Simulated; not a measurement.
# ThCl6Cs2, a composed functional: a self-consistent calculation at fixed positions

Program: an electronic-structure code (development build), plane waves with its own PAW datasets. The cell is a known structure type with other elements put in, at an estimated volume, with no exact symmetry. It was generated, and needn't be a real material.

## Input

Lengths are in Å, energies in eV and positions fractional. Keys for the starting density, mixing and convergence are left out.

```yaml
crystal:
  lattice:
    - [7.78050481, -0.01977773, -0.03871362]
    - [-3.90738081, 6.72535515, -0.10643392]
    - [-0.03070046, -0.11518584, 6.03405817]
  atoms:
    - { symbol: Th, position: [0.018072, 0.014139, 0.001681] }
    - { symbol: Cl, position: [0.178254, 0.828889, 0.257218] }
    - { symbol: Cl, position: [0.173283, 0.353005, 0.264311] }
    - { symbol: Cl, position: [0.641801, 0.828059, 0.260893] }
    - { symbol: Cl, position: [0.814928, 0.170572, 0.753739] }
    - { symbol: Cl, position: [0.368685, 0.187435, 0.752127] }
    - { symbol: Cl, position: [0.826642, 0.649775, 0.746602] }
    - { symbol: Cs, position: [0.327874, 0.665591, 0.746378] }
    - { symbol: Cs, position: [0.661913, 0.330355, 0.256834] }
kpoints:
  mp_grid: { grid: [3, 3, 3], shift: [0.5, 0.0, 0.0] }
magnetization:
  spin_polarized: false
scf:
  occupations: { method: fermi_dirac, width: 0.0628 }
  lower_state_search: "off"
hamiltonian:
  pseudopotentials: { kind: paw }
  xc: { exchange: r2scan, correlation: pbe }
basis:
  ecutwfc: 500
```

## Result

- Free energy: -31136.8621 eV per cell, -3459.6513 eV per atom (its zero depends on the PAW datasets)
- Energy extrapolated to zero smearing: -31136.8621 eV per cell
- Valence electrons: 72
- k-points at the start of the run: 14
- Spin: not polarised

Electrons near each atom are the smooth valence density's integral over a sphere (radii in Å: Th 1.40, Cl 1.28, Cs 1.40). The spheres may overlap, only waves up to 11 Å⁻¹ are summed, and the values aren't ionic charges.

| Atom | Electrons |
|---|---|
| Th 1 | 8.28 |
| Cl 2 | 6.24 |
| Cl 3 | 6.25 |
| Cl 4 | 6.21 |
| Cl 5 | 6.23 |
| Cl 6 | 6.23 |
| Cl 7 | 6.23 |
| Cs 8 | 6.68 |
| Cs 9 | 6.69 |

Long-wave Fourier components of the smooth valence density, as its integral over the cell times exp(-iG·r), in electrons:

| h k l | d, Å | Re | Im |
|---|---|---|---|
| 1 -1 0 | 6.747 | 4.92 | -0.35 |
| 1 0 0 | 6.716 | 4.78 | -0.76 |
| 0 1 0 | 6.712 | 5.93 | -1.00 |
| 0 0 1 | 6.031 | 6.88 | -0.06 |
| 0 1 -1 | 4.573 | 5.85 | -0.32 |
| 1 0 -1 | 4.550 | 8.40 | -0.35 |
| 1 -1 1 | 4.519 | 8.05 | -0.69 |
| 1 -1 -1 | 4.474 | 4.81 | -0.32 |
| 1 0 1 | 4.426 | 4.67 | -0.72 |
| 0 1 1 | 4.404 | 7.93 | -1.50 |
| 2 -1 0 | 3.890 | 5.61 | -0.49 |
| 1 -2 0 | 3.888 | 5.32 | 0.70 |
| 1 1 0 | 3.870 | 5.36 | 0.28 |
| 2 -2 0 | 3.373 | -12.0 | -0.74 |

This state isn't known to be the ground state.
